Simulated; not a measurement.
# CuNa7Cl8, r2SCAN: a self-consistent calculation at fixed positions

Program: an electronic-structure code (development build), plane waves with its own PAW datasets. The cell is a crystal's, with a point defect. It was generated, and needn't be a real material.

## Input

Lengths are in Å, energies in eV and positions fractional. Keys for the starting density, mixing and convergence are left out.

```yaml
crystal:
  lattice:
    - [0.0, 5.71551668, 5.71551668]
    - [5.71551668, 0.0, 5.71551668]
    - [5.71551668, 5.71551668, 0.0]
  atoms:
    - { symbol: Cu, position: [0.0, 0.0, 0.0], spin: 2.0 }
    - { symbol: Na, position: [0.0, 0.0, 0.5] }
    - { symbol: Na, position: [0.0, 0.5, 0.0] }
    - { symbol: Na, position: [0.0, 0.5, 0.5] }
    - { symbol: Na, position: [0.5, 0.0, 0.0] }
    - { symbol: Na, position: [0.5, 0.0, 0.5] }
    - { symbol: Na, position: [0.5, 0.5, 0.0] }
    - { symbol: Na, position: [0.5, 0.5, 0.5] }
    - { symbol: Cl, position: [0.25, 0.25, 0.25] }
    - { symbol: Cl, position: [0.25401766, 0.25401766, 0.74598234] }
    - { symbol: Cl, position: [0.25401766, 0.74598234, 0.25401766] }
    - { symbol: Cl, position: [0.25401766, 0.74598234, 0.74598234] }
    - { symbol: Cl, position: [0.74598234, 0.25401766, 0.25401766] }
    - { symbol: Cl, position: [0.74598234, 0.25401766, 0.74598234] }
    - { symbol: Cl, position: [0.74598234, 0.74598234, 0.25401766] }
    - { symbol: Cl, position: [0.75, 0.75, 0.75] }
kpoints:
  mp_grid: { grid: [3, 3, 3], shift: [0.0, 0.0, 0.0] }
magnetization:
  spin_polarized: true
scf:
  occupations: { method: fermi_dirac }
hamiltonian:
  pseudopotentials: { kind: paw }
  xc: r2scan
basis:
  ecutwfc: 500
total_charge: 2
```

## Result

- Free energy: -25751.5344 eV per cell, -1609.4709 eV per atom (its zero depends on the PAW datasets)
- Energy extrapolated to zero smearing: -25751.3572 eV per cell
- Valence electrons: 136
- k-points at the start of the run: 4
- Spin: collinear
- Total spin moment of the cell: about 1.6 μB

Electrons near each atom are the smooth valence density's integral over a sphere (radii in Å: Cu 1.40, Na 1.40, Cl 1.28). The spheres may overlap, only waves up to 11 Å⁻¹ are summed, and the values aren't ionic charges. The spin moments are the program's own, from other spheres that don't overlap.

| Atom | Electrons | Spin moment, μB |
|---|---|---|
| Cu 1 | 17.52 | 0.56 |
| Na 2 | 8.20 | 0.00 |
| Na 3 | 8.20 | 0.00 |
| Na 4 | 8.20 | 0.00 |
| Na 5 | 8.20 | 0.00 |
| Na 6 | 8.20 | 0.00 |
| Na 7 | 8.20 | 0.00 |
| Na 8 | 8.20 | 0.01 |
| Cl 9 | 6.14 | 0.07 |
| Cl 10 | 6.13 | 0.13 |
| Cl 11 | 6.13 | 0.13 |
| Cl 12 | 6.13 | 0.13 |
| Cl 13 | 6.13 | 0.13 |
| Cl 14 | 6.13 | 0.13 |
| Cl 15 | 6.13 | 0.13 |
| Cl 16 | 6.14 | 0.07 |

Long-wave Fourier components of the smooth valence density, as its integral over the cell times exp(-iG·r), in electrons:

| h k l | d, Å | Re | Im |
|---|---|---|---|
| 0 1 0 | 6.600 | 8.49 | 0.00 |
| 1 0 0 | 6.600 | 8.49 | 0.00 |
| 1 1 1 | 6.600 | 8.49 | 0.00 |
| 0 0 1 | 6.600 | 8.49 | 0.00 |
| 0 1 1 | 5.715 | 9.09 | 0.00 |
| 1 0 1 | 5.715 | 9.09 | 0.00 |
| 1 1 0 | 5.715 | 9.09 | 0.00 |
| 1 2 1 | 4.042 | 8.58 | 0.00 |
| 2 1 1 | 4.042 | 8.58 | 0.00 |
| 0 1 -1 | 4.042 | 8.58 | 0.00 |
| 1 0 -1 | 4.042 | 8.58 | 0.00 |
| 1 1 2 | 4.042 | 8.58 | 0.00 |
| 1 -1 0 | 4.042 | 8.58 | 0.00 |
| 0 2 1 | 3.447 | 8.38 | 0.00 |

This state isn't known to be the ground state.
